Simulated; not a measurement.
# SbF6Na, r2SCAN: a self-consistent calculation at fixed positions

Program: an electronic-structure code (development build), plane waves with its own PAW datasets. The cell matches entry 2310685 of the Crystallography Open Database, at 1.024 times its volume per atom.

## Input

Lengths are in Å, energies in eV and positions fractional. Keys for the starting density, mixing and convergence are left out.

```yaml
crystal:
  lattice:
    - [0.0, 4.124071, 4.124071]
    - [4.124071, 0.0, 4.124071]
    - [4.124071, 4.124071, 0.0]
  atoms:
    - { symbol: Sb, position: [0.0, 0.0, 0.0] }
    - { symbol: F, position: [0.783, 0.217, 0.217] }
    - { symbol: F, position: [0.217, 0.783, 0.217] }
    - { symbol: F, position: [0.217, 0.783, 0.783] }
    - { symbol: F, position: [0.783, 0.217, 0.783] }
    - { symbol: F, position: [0.217, 0.217, 0.783] }
    - { symbol: F, position: [0.783, 0.783, 0.217] }
    - { symbol: Na, position: [0.5, 0.5, 0.5] }
kpoints:
  mp_grid: { grid: [4, 4, 4], shift: [0.0, 0.0, 0.0] }
magnetization:
  spin_polarized: false
scf:
  occupations: { method: fermi_dirac, width: 0.0108 }
  lower_state_search: "off"
hamiltonian:
  pseudopotentials: { kind: paw }
  xc: r2scan
basis:
  ecutwfc: 500
```

## Result

- Free energy: -12849.5940 eV per cell, -1606.1993 eV per atom (its zero depends on the PAW datasets)
- Energy extrapolated to zero smearing: -12849.5940 eV per cell
- Valence electrons: 66
- k-points at the start of the run: 8
- Spin: not polarised

Electrons near each atom are the smooth valence density's integral over a sphere (radii in Å: Sb 1.40, F 0.96, Na 1.40). The spheres may overlap, only waves up to 11 Å⁻¹ are summed, and the values aren't ionic charges.

| Atom | Electrons |
|---|---|
| Sb 1 | 15.77 |
| F 2 | 6.86 |
| F 3 | 6.86 |
| F 4 | 6.86 |
| F 5 | 6.86 |
| F 6 | 6.86 |
| F 7 | 6.86 |
| Na 8 | 8.27 |

Long-wave Fourier components of the smooth valence density, as its integral over the cell times exp(-iG·r), in electrons:

| h k l | d, Å | Re | Im |
|---|---|---|---|
| 0 0 1 | 4.762 | 11.6 | 0.00 |
| 0 1 0 | 4.762 | 11.6 | 0.00 |
| 1 0 0 | 4.762 | 11.6 | 0.00 |
| 1 1 1 | 4.762 | 11.6 | 0.00 |
| 0 1 1 | 4.124 | 31.4 | 0.00 |
| 1 0 1 | 4.124 | 31.4 | 0.00 |
| 1 1 0 | 4.124 | 31.4 | 0.00 |
| 0 1 -1 | 2.916 | 6.03 | 0.00 |
| 1 0 -1 | 2.916 | 6.03 | 0.00 |
| 1 1 2 | 2.916 | 6.03 | 0.00 |
| 1 2 1 | 2.916 | 6.03 | 0.00 |
| 1 -1 0 | 2.916 | 6.03 | 0.00 |
| 2 1 1 | 2.916 | 6.03 | 0.00 |
| 0 1 2 | 2.487 | -0.34 | 0.00 |

This state isn't known to be the ground state.
